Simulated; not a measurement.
# AlO2Cu, r2SCAN: a self-consistent calculation at fixed positions

Program: an electronic-structure code (development build), plane waves with its own PAW datasets. The cell matches entry 1537362 of the Crystallography Open Database, at 0.989 times its volume per atom.

## Input

Lengths are in Å, energies in eV and positions fractional. Keys for the starting density, mixing and convergence are left out.

```yaml
crystal:
  lattice:
    - [5.87323118, 0.0, 0.0]
    - [5.18093501, 2.7663656, 0.0]
    - [5.18093501, 1.29655364, 2.44370646]
  atoms:
    - { symbol: Al, position: [0.5, 0.5, 0.5] }
    - { symbol: O, position: [0.12, 0.12, 0.12] }
    - { symbol: O, position: [0.88, 0.88, 0.88] }
    - { symbol: Cu, position: [0.0, 0.0, 0.0] }
kpoints:
  mp_grid: { grid: [7, 7, 7], shift: [0.5, 0.5, 0.5] }
magnetization:
  spin_polarized: false
scf:
  occupations: { method: methfessel_paxton, width: 0.0276 }
  lower_state_search: "off"
hamiltonian:
  pseudopotentials: { kind: paw }
  xc: r2scan
basis:
  ecutwfc: 500
```

## Result

- Free energy: -8311.7823 eV per cell, -2077.9456 eV per atom (its zero depends on the PAW datasets)
- Energy extrapolated to zero smearing: -8311.7823 eV per cell
- Valence electrons: 34
- k-points at the start of the run: 44
- Spin: not polarised

Electrons near each atom are the smooth valence density's integral over a sphere (radii in Å: Al 1.40, O 0.95, Cu 1.40). The spheres may overlap, only waves up to 11 Å⁻¹ are summed, and the values aren't ionic charges.

| Atom | Electrons |
|---|---|
| Al 1 | 4.91 |
| O 2 | 5.96 |
| O 3 | 5.96 |
| Cu 4 | 18.43 |

Long-wave Fourier components of the smooth valence density, as its integral over the cell times exp(-iG·r), in electrons:

| h k l | d, Å | Re | Im |
|---|---|---|---|
| 1 1 1 | 5.638 | 8.44 | 0.00 |
| 2 2 2 | 2.819 | 12.9 | 0.00 |
| 1 0 0 | 2.444 | 18.6 | 0.00 |
| 0 0 1 | 2.444 | 18.6 | 0.00 |
| 0 1 0 | 2.444 | 18.6 | 0.00 |
| 0 1 1 | 2.371 | 13.4 | 0.00 |
| 1 1 0 | 2.371 | 13.4 | 0.00 |
| 1 0 1 | 2.371 | 13.4 | 0.00 |
| 2 1 1 | 2.132 | 5.29 | 0.00 |
| 1 1 2 | 2.132 | 5.29 | 0.00 |
| 1 2 1 | 2.132 | 5.29 | 0.00 |
| 1 2 2 | 1.995 | 6.50 | 0.00 |
| 2 1 2 | 1.995 | 6.50 | 0.00 |
| 2 2 1 | 1.995 | 6.50 | 0.00 |

This state isn't known to be the ground state.
